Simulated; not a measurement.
# Si2Ir2Y, r2SCAN: a self-consistent calculation at fixed positions

Program: an electronic-structure code (development build), plane waves with its own PAW datasets. The cell is a known structure type with other elements put in, at an estimated volume. It was generated, and needn't be a real material.

## Input

Lengths are in Å, energies in eV and positions fractional. Keys for the starting density, mixing and convergence are left out.

```yaml
crystal:
  lattice:
    - [0.0, 4.011886, 0.0]
    - [4.011886, 0.0, 0.0]
    - [2.005943, 2.005943, -4.935415]
  atoms:
    - { symbol: Si, position: [0.372, 0.372, 0.256] }
    - { symbol: Si, position: [0.628, 0.628, 0.744] }
    - { symbol: Ir, position: [0.75, 0.25, 0.5] }
    - { symbol: Ir, position: [0.25, 0.75, 0.5] }
    - { symbol: "Y", position: [0.0, 0.0, 0.0] }
kpoints:
  mp_grid: { grid: [5, 5, 4], shift: [0.0, 0.0, 0.0] }
magnetization:
  spin_polarized: false
scf:
  occupations: { method: fermi_dirac }
  lower_state_search: "off"
hamiltonian:
  pseudopotentials: { kind: paw }
  xc: r2scan
basis:
  ecutwfc: 500
```

## Result

- Free energy: -29041.0415 eV per cell, -5808.2083 eV per atom (its zero depends on the PAW datasets)
- Energy extrapolated to zero smearing: -29041.0154 eV per cell
- Valence electrons: 53
- k-points at the start of the run: 33
- Spin: not polarised

Electrons near each atom are the smooth valence density's integral over a sphere (radii in Å: Si 1.40, Ir 1.40, Y 1.40). The spheres may overlap, only waves up to 11 Å⁻¹ are summed, and the values aren't ionic charges.

| Atom | Electrons |
|---|---|
| Si 1 | 4.28 |
| Si 2 | 4.28 |
| Ir 3 | 16.50 |
| Ir 4 | 16.50 |
| Y 5 | 8.89 |

Long-wave Fourier components of the smooth valence density, as its integral over the cell times exp(-iG·r), in electrons:

| h k l | d, Å | Re | Im |
|---|---|---|---|
| 0 0 1 | 4.935 | -19.8 | 0.00 |
| 0 1 0 | 3.717 | 4.06 | 0.00 |
| 0 1 1 | 3.717 | 4.06 | 0.00 |
| 1 0 0 | 3.717 | 4.06 | 0.00 |
| 1 0 1 | 3.717 | 4.06 | 0.00 |
| 1 1 1 | 2.837 | -12.3 | 0.00 |
| 1 -1 0 | 2.837 | -12.3 | 0.00 |
| 0 1 2 | 2.544 | 5.12 | 0.00 |
| 0 1 -1 | 2.544 | 5.12 | 0.00 |
| 1 0 2 | 2.544 | 5.12 | 0.00 |
| 1 0 -1 | 2.544 | 5.12 | 0.00 |
| 0 0 2 | 2.468 | 18.7 | 0.00 |
| 1 1 0 | 2.459 | 19.8 | 0.00 |
| 1 1 2 | 2.459 | 19.8 | 0.00 |

This state isn't known to be the ground state.
